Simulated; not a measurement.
# HoAg2Ni3, PBE +U: a self-consistent calculation at fixed positions

Program: an electronic-structure code (development build), plane waves with its own PAW datasets. The cell is a known structure type with other elements put in, at an estimated volume. It was generated, and needn't be a real material.

## Input

Lengths are in Å, energies in eV and positions fractional. Keys for the starting density, mixing and convergence are left out.

```yaml
crystal:
  lattice:
    - [2.95674585, 5.12122891, 0.0]
    - [-2.95674585, 5.12122891, 0.0]
    - [0.0, 0.0, 3.26399601]
  atoms:
    - { symbol: Ho, position: [0.0, 0.0, 0.0] }
    - { symbol: Ag, position: [0.3333, 0.3334, 0.0] }
    - { symbol: Ag, position: [0.6666, 0.6667, 0.0] }
    - { symbol: Ni, position: [0.5, 0.5, 0.5] }
    - { symbol: Ni, position: [0.5, 0.0, 0.5] }
    - { symbol: Ni, position: [0.0, 0.5, 0.5] }
kpoints:
  mp_grid: { grid: [4, 4, 6], shift: [0.0, 0.0, 0.5] }
magnetization:
  spin_polarized: true
scf:
  occupations: { method: fermi_dirac, width: 0.0802 }
hamiltonian:
  pseudopotentials: { kind: paw }
  xc: pbe
  hubbard:
    projectors: all-electron-ortho-atomic
    sites:
      - { species: Ho, l: f, u_eff: 6.32 }
      - { species: Ni, l: d, u_eff: 1.27 }
basis:
  ecutwfc: 420
```

## Result

- Free energy: -44014.1771 eV per cell, -7335.6962 eV per atom (its zero depends on the PAW datasets)
- Energy extrapolated to zero smearing: -44014.1323 eV per cell
- Valence electrons: 113
- k-points at the start of the run: 48 (the crystal's symmetry wasn't imposed)
- Spin: collinear
- Total spin moment of the cell: about 2.8 μB

Electrons near each atom are the smooth valence density's integral over a sphere (radii in Å: Ho 1.40, Ag 1.40, Ni 1.38). The spheres may overlap, only waves up to 11 Å⁻¹ are summed, and the values aren't ionic charges. The spin moments are the program's own, from other spheres that don't overlap.

| Atom | Electrons | Spin moment, μB |
|---|---|---|
| Ho 1 | 18.88 | 3.05 |
| Ag 2 | 18.58 | -0.02 |
| Ag 3 | 18.58 | -0.02 |
| Ni 4 | 17.88 | -0.11 |
| Ni 5 | 17.88 | -0.11 |
| Ni 6 | 17.88 | -0.11 |

Long-wave Fourier components of the smooth valence density, as its integral over the cell times exp(-iG·r), in electrons:

| h k l | d, Å | Re | Im |
|---|---|---|---|
| 0 1 0 | 5.121 | -15.0 | 0.01 |
| 1 0 0 | 5.121 | -15.0 | -0.01 |
| 1 1 0 | 5.121 | -15.0 | 0.00 |
| 0 0 1 | 3.264 | -1.44 | 0.00 |
| 1 -1 0 | 2.957 | 24.8 | 0.02 |
| 1 2 0 | 2.957 | 24.8 | -0.01 |
| 2 1 0 | 2.957 | 24.8 | 0.01 |
| 0 1 1 | 2.752 | 14.2 | 0.00 |
| 0 1 -1 | 2.752 | 14.2 | 0.00 |
| 1 0 1 | 2.752 | 14.2 | 0.00 |
| 1 0 -1 | 2.752 | 14.2 | 0.00 |
| 1 1 1 | 2.752 | 14.2 | 0.00 |
| 1 1 -1 | 2.752 | 14.2 | 0.00 |
| 0 2 0 | 2.561 | 38.7 | 0.01 |

This state isn't known to be the ground state. An open f shell has many self-consistent states, and a run often ends in a higher one.
